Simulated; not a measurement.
# Si2Mo2PrC, PBE: a self-consistent calculation at fixed positions

Program: an electronic-structure code (development build), plane waves with its own PAW datasets. The cell is strained, with displaced atoms. It was generated, and needn't be a real material.

## Input

Lengths are in Å, energies in eV and positions fractional. Keys for the starting density, mixing and convergence are left out.

```yaml
crystal:
  lattice:
    - [4.200509, 0.005756, -0.015692]
    - [0.005756, 4.183581, -0.00713]
    - [-0.020144, -0.009153, 5.356287]
  atoms:
    - { symbol: Si, position: [0.494839, 0.507517, 0.289638] }
    - { symbol: Si, position: [0.51828, 0.475421, 0.720734] }
    - { symbol: Mo, position: [0.982525, 0.491763, 0.005186] }
    - { symbol: Mo, position: [0.479055, 0.979023, 0.997249] }
    - { symbol: Pr, position: [0.996458, 0.979554, 0.504312] }
    - { symbol: C, position: [0.009201, 0.985742, 0.00234] }
kpoints:
  mp_grid: { grid: [4, 4, 4], shift: [0.0, 0.5, 0.5] }
magnetization:
  spin_polarized: true
scf:
  occupations: { method: fermi_dirac, width: 0.0658 }
hamiltonian:
  pseudopotentials: { kind: paw }
  xc: pbe
basis:
  ecutwfc: 420
```

## Result

- Free energy: -18371.8672 eV per cell, -3061.9779 eV per atom (its zero depends on the PAW datasets)
- Energy extrapolated to zero smearing: -18371.8123 eV per cell
- Valence electrons: 53
- k-points at the start of the run: 32
- Spin: collinear
- Total spin moment of the cell: about 1.8 μB

Electrons near each atom are the smooth valence density's integral over a sphere (radii in Å: Si 1.40, Mo 1.40, Pr 1.40, C 1.06). The spheres may overlap, only waves up to 11 Å⁻¹ are summed, and the values aren't ionic charges. The spin moments are the program's own, from other spheres that don't overlap.

| Atom | Electrons | Spin moment, μB |
|---|---|---|
| Si 1 | 3.70 | -0.01 |
| Si 2 | 3.75 | -0.01 |
| Mo 3 | 13.04 | -0.07 |
| Mo 4 | 13.06 | -0.03 |
| Pr 5 | 10.49 | 1.82 |
| C 6 | 4.03 | -0.01 |

Long-wave Fourier components of the smooth valence density, as its integral over the cell times exp(-iG·r), in electrons:

| h k l | d, Å | Re | Im |
|---|---|---|---|
| 0 0 1 | 5.356 | 15.4 | 0.08 |
| 1 0 0 | 4.200 | 7.02 | -0.04 |
| 0 1 0 | 4.184 | 6.82 | 1.92 |
| 1 0 -1 | 3.317 | -3.05 | -0.20 |
| 0 1 -1 | 3.303 | -3.46 | -0.43 |
| 1 0 1 | 3.293 | -3.34 | -0.80 |
| 0 1 1 | 3.292 | -2.98 | 0.67 |
| 1 1 0 | 2.968 | -5.02 | -2.36 |
| 1 -1 0 | 2.960 | -5.41 | -1.61 |
| 0 0 2 | 2.678 | 18.9 | -0.43 |
| 1 1 -1 | 2.605 | -15.4 | -3.59 |
| 1 -1 -1 | 2.594 | -15.9 | -0.40 |
| 1 1 1 | 2.588 | -15.3 | -3.16 |
| 1 -1 1 | 2.588 | -15.4 | -0.04 |

This state isn't known to be the ground state. An open f shell has many self-consistent states, and a run often ends in a higher one.
